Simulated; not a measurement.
# F8H6K2, PBE: a self-consistent calculation at fixed positions

Program: an electronic-structure code (development build), plane waves with its own PAW datasets. The cell is strained, with displaced atoms. It was generated, and needn't be a real material.

## Input

Lengths are in Å, energies in eV and positions fractional. Keys for the starting density, mixing and convergence are left out.

```yaml
crystal:
  lattice:
    - [3.736435, 2.237369, 4.024775]
    - [-3.674231, 2.202686, 3.984849]
    - [0.001065, -4.351604, 3.956472]
  atoms:
    - { symbol: F, position: [0.564372, 0.941726, 0.236693] }
    - { symbol: F, position: [0.26073, 0.575254, 0.918512] }
    - { symbol: F, position: [0.937715, 0.24728, 0.571743] }
    - { symbol: F, position: [0.426523, 0.073491, 0.740247] }
    - { symbol: F, position: [0.762448, 0.430328, 0.080078] }
    - { symbol: F, position: [0.064982, 0.760578, 0.423058] }
    - { symbol: H, position: [0.440722, 0.049826, 0.261089] }
    - { symbol: H, position: [0.260082, 0.448078, 0.044311] }
    - { symbol: H, position: [0.054836, 0.232809, 0.44349] }
    - { symbol: H, position: [0.536787, 0.962895, 0.75231] }
    - { symbol: H, position: [0.757774, 0.552819, 0.953241] }
    - { symbol: H, position: [0.953168, 0.736871, 0.556008] }
    - { symbol: F, position: [0.249699, 0.25633, 0.242025] }
    - { symbol: F, position: [0.74609, 0.758878, 0.752806] }
    - { symbol: K, position: [0.970682, 0.01089, 0.017323] }
    - { symbol: K, position: [0.494871, 0.501884, 0.496775] }
kpoints:
  mp_grid: { grid: [3, 3, 3], shift: [0.5, 0.5, 0.0] }
magnetization:
  spin_polarized: false
scf:
  occupations: { method: fermi_dirac }
  lower_state_search: "off"
hamiltonian:
  pseudopotentials: { kind: paw }
  xc: pbe
basis:
  ecutwfc: 420
```

## Result

- Free energy: -9645.7004 eV per cell, -602.8563 eV per atom (its zero depends on the PAW datasets)
- Energy extrapolated to zero smearing: -9645.7004 eV per cell
- Valence electrons: 80
- k-points at the start of the run: 14
- Spin: not polarised

Electrons near each atom are the smooth valence density's integral over a sphere (radii in Å: F 0.96, H 0.66, K 1.40). The spheres may overlap, only waves up to 11 Å⁻¹ are summed, and the values aren't ionic charges.

| Atom | Electrons |
|---|---|
| F 1 | 6.90 |
| F 2 | 6.84 |
| F 3 | 6.85 |
| F 4 | 6.94 |
| F 5 | 6.85 |
| F 6 | 6.84 |
| H 7 | 1.41 |
| H 8 | 1.11 |
| H 9 | 1.16 |
| H 10 | 1.64 |
| H 11 | 1.14 |
| H 12 | 1.13 |
| F 13 | 6.74 |
| F 14 | 6.73 |
| K 15 | 7.83 |
| K 16 | 7.82 |

Long-wave Fourier components of the smooth valence density, as its integral over the cell times exp(-iG·r), in electrons:

| h k l | d, Å | Re | Im |
|---|---|---|---|
| 1 0 0 | 5.738 | -0.02 | 0.52 |
| 0 0 1 | 5.724 | 0.31 | -1.03 |
| 0 1 0 | 5.659 | 0.90 | -0.83 |
| 1 1 0 | 4.456 | -3.47 | 0.88 |
| 1 0 1 | 4.384 | -2.90 | 0.47 |
| 0 1 1 | 4.360 | -4.01 | -0.44 |
| 1 1 1 | 3.988 | -0.76 | -0.15 |
| 1 0 -1 | 3.786 | 4.88 | 2.68 |
| 0 1 -1 | 3.756 | 6.36 | 0.26 |
| 1 -1 0 | 3.705 | 6.07 | 1.97 |
| 1 1 -1 | 3.180 | -0.50 | 0.87 |
| 1 -1 -1 | 3.115 | 0.51 | 1.80 |
| 1 -1 1 | 3.106 | -2.02 | 2.04 |
| 2 0 0 | 2.869 | 3.10 | 3.77 |

This state isn't known to be the ground state.
